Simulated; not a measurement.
# PtTe6Zn, PBE with spin-orbit coupling: a self-consistent calculation at fixed positions

Program: an electronic-structure code (development build), plane waves with its own PAW datasets. The cell is a known structure type with other elements put in, then strained and with its atoms displaced. It was generated, and needn't be a real material.

## Input

Lengths are in Å, energies in eV and positions fractional. Keys for the starting density, mixing and convergence are left out.

```yaml
crystal:
  lattice:
    - [3.368215, 5.810476, 0.012878]
    - [-3.376252, 5.815116, -0.054207]
    - [0.064734, -3.89727, 6.346136]
  atoms:
    - { symbol: Pt, position: [0.967024, 0.016564, 0.006673] }
    - { symbol: Te, position: [0.246305, 0.61538, 0.715261] }
    - { symbol: Te, position: [0.850905, 0.24264, 0.714859] }
    - { symbol: Te, position: [0.651375, 0.86789, 0.722704] }
    - { symbol: Te, position: [0.750535, 0.35478, 0.238724] }
    - { symbol: Te, position: [0.14975, 0.742066, 0.26228] }
    - { symbol: Te, position: [0.358621, 0.139141, 0.254107] }
    - { symbol: Zn, position: [0.501162, 0.487655, 0.478196] }
kpoints:
  mp_grid: { grid: [3, 3, 3], shift: [0.0, 0.0, 0.5] }
magnetization:
  noncollinear: true
  spin_orbit: true
scf:
  occupations: { method: fermi_dirac }
hamiltonian:
  pseudopotentials: { kind: paw_fr }
  xc: pbe
basis:
  ecutwfc: 420
```

## Result

- Free energy: -57769.8736 eV per cell, -7221.2342 eV per atom (its zero depends on the PAW datasets)
- Energy extrapolated to zero smearing: -57769.7637 eV per cell
- Valence electrons: 126
- k-points at the start of the run: 14
- Spin: spinor wavefunctions, with every site's spin moment under 0.01 μB

Electrons near each atom are the smooth valence density's integral over a sphere (radii in Å: Pt 1.40, Te 1.40, Zn 1.40). The spheres may overlap, only waves up to 11 Å⁻¹ are summed, and the values aren't ionic charges.

| Atom | Electrons |
|---|---|
| Pt 1 | 17.25 |
| Te 2 | 13.98 |
| Te 3 | 14.00 |
| Te 4 | 14.08 |
| Te 5 | 14.21 |
| Te 6 | 14.03 |
| Te 7 | 14.04 |
| Zn 8 | 11.75 |

Long-wave Fourier components of the smooth valence density, as its integral over the cell times exp(-iG·r), in electrons:

| h k l | d, Å | Re | Im |
|---|---|---|---|
| 0 0 1 | 6.331 | -3.78 | -2.94 |
| 1 0 0 | 5.595 | 4.37 | 3.69 |
| 1 1 -1 | 5.569 | 7.15 | 2.14 |
| 0 1 0 | 5.547 | 4.03 | -4.49 |
| 0 1 -1 | 5.019 | 37.0 | -3.60 |
| 1 1 0 | 4.942 | 38.2 | 6.46 |
| 1 0 -1 | 4.939 | 38.7 | 1.99 |
| 1 0 1 | 3.706 | 7.98 | 4.65 |
| 1 1 -2 | 3.690 | 11.7 | 0.89 |
| 0 1 1 | 3.647 | 10.9 | -1.68 |
| 1 -1 0 | 3.372 | -7.36 | 4.98 |
| 1 2 -1 | 3.362 | -3.95 | 2.29 |
| 2 1 -1 | 3.358 | -10.3 | 6.74 |
| 0 1 -2 | 3.214 | 4.38 | 1.35 |

This state isn't known to be the ground state.
